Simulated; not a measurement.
# Cd5In2, a composed functional: a self-consistent calculation at fixed positions

Program: an electronic-structure code (development build), plane waves with its own PAW datasets. The cell is a known structure type with other elements put in, then strained and with its atoms displaced. It was generated, and needn't be a real material.

## Input

Lengths are in Å, energies in eV and positions fractional. Keys for the starting density, mixing and convergence are left out.

```yaml
crystal:
  lattice:
    - [-0.000969, 5.936659, 0.009824]
    - [5.937026, -0.000969, -3.8e-05]
    - [2.968067, 2.958028, -5.924815]
  atoms:
    - { symbol: Cd, position: [0.999665, 0.000321, 0.993954] }
    - { symbol: In, position: [0.499765, 0.496943, 0.000854] }
    - { symbol: In, position: [0.744771, 0.247458, 0.499532] }
    - { symbol: Cd, position: [0.371766, 0.375092, 0.747616] }
    - { symbol: Cd, position: [0.610615, 0.092128, 0.278625] }
    - { symbol: Cd, position: [0.888404, 0.871799, 0.740135] }
    - { symbol: Cd, position: [0.126874, 0.621942, 0.266258] }
kpoints:
  mp_grid: { grid: [4, 4, 3], shift: [0.5, 0.5, 0.0] }
magnetization:
  spin_polarized: false
scf:
  occupations: { method: fermi_dirac }
  lower_state_search: "off"
hamiltonian:
  pseudopotentials: { kind: paw }
  xc:
    exchange: { pbe: { weight: 1.0, kappa: 0.599, mu: 0.2359 } }
    correlation: pbesol
basis:
  ecutwfc: 420
```

## Result

- Free energy: -52577.6975 eV per cell, -7511.0996 eV per atom (its zero depends on the PAW datasets)
- Energy extrapolated to zero smearing: -52577.6475 eV per cell
- Valence electrons: 126
- k-points at the start of the run: 24
- Spin: not polarised

Electrons near each atom are the smooth valence density's integral over a sphere (radii in Å: Cd 1.40, In 1.40). The spheres may overlap, only waves up to 11 Å⁻¹ are summed, and the values aren't ionic charges.

| Atom | Electrons |
|---|---|
| Cd 1 | 18.93 |
| In 2 | 11.62 |
| In 3 | 11.71 |
| Cd 4 | 18.89 |
| Cd 5 | 18.86 |
| Cd 6 | 18.87 |
| Cd 7 | 18.84 |

Long-wave Fourier components of the smooth valence density, as its integral over the cell times exp(-iG·r), in electrons:

| h k l | d, Å | Re | Im |
|---|---|---|---|
| 0 0 1 | 5.930 | 11.4 | 0.93 |
| 1 0 0 | 5.316 | 6.39 | 8.06 |
| 0 1 1 | 5.309 | 7.01 | 8.87 |
| 0 1 0 | 5.309 | 8.63 | -8.11 |
| 1 0 1 | 5.302 | 7.50 | -8.86 |
| 1 -1 0 | 4.199 | 16.1 | 0.75 |
| 1 1 1 | 4.197 | 15.9 | 0.09 |
| 1 -1 -1 | 3.430 | 30.9 | -58.5 |
| 1 1 0 | 3.430 | 27.6 | 58.2 |
| 1 -1 1 | 3.423 | 37.6 | 58.0 |
| 1 1 2 | 3.422 | 29.0 | -56.2 |
| 1 0 -1 | 3.295 | 6.83 | -11.6 |
| 0 1 2 | 3.291 | 7.13 | -8.48 |
| 0 1 -1 | 3.290 | 2.47 | 9.05 |

This state isn't known to be the ground state.
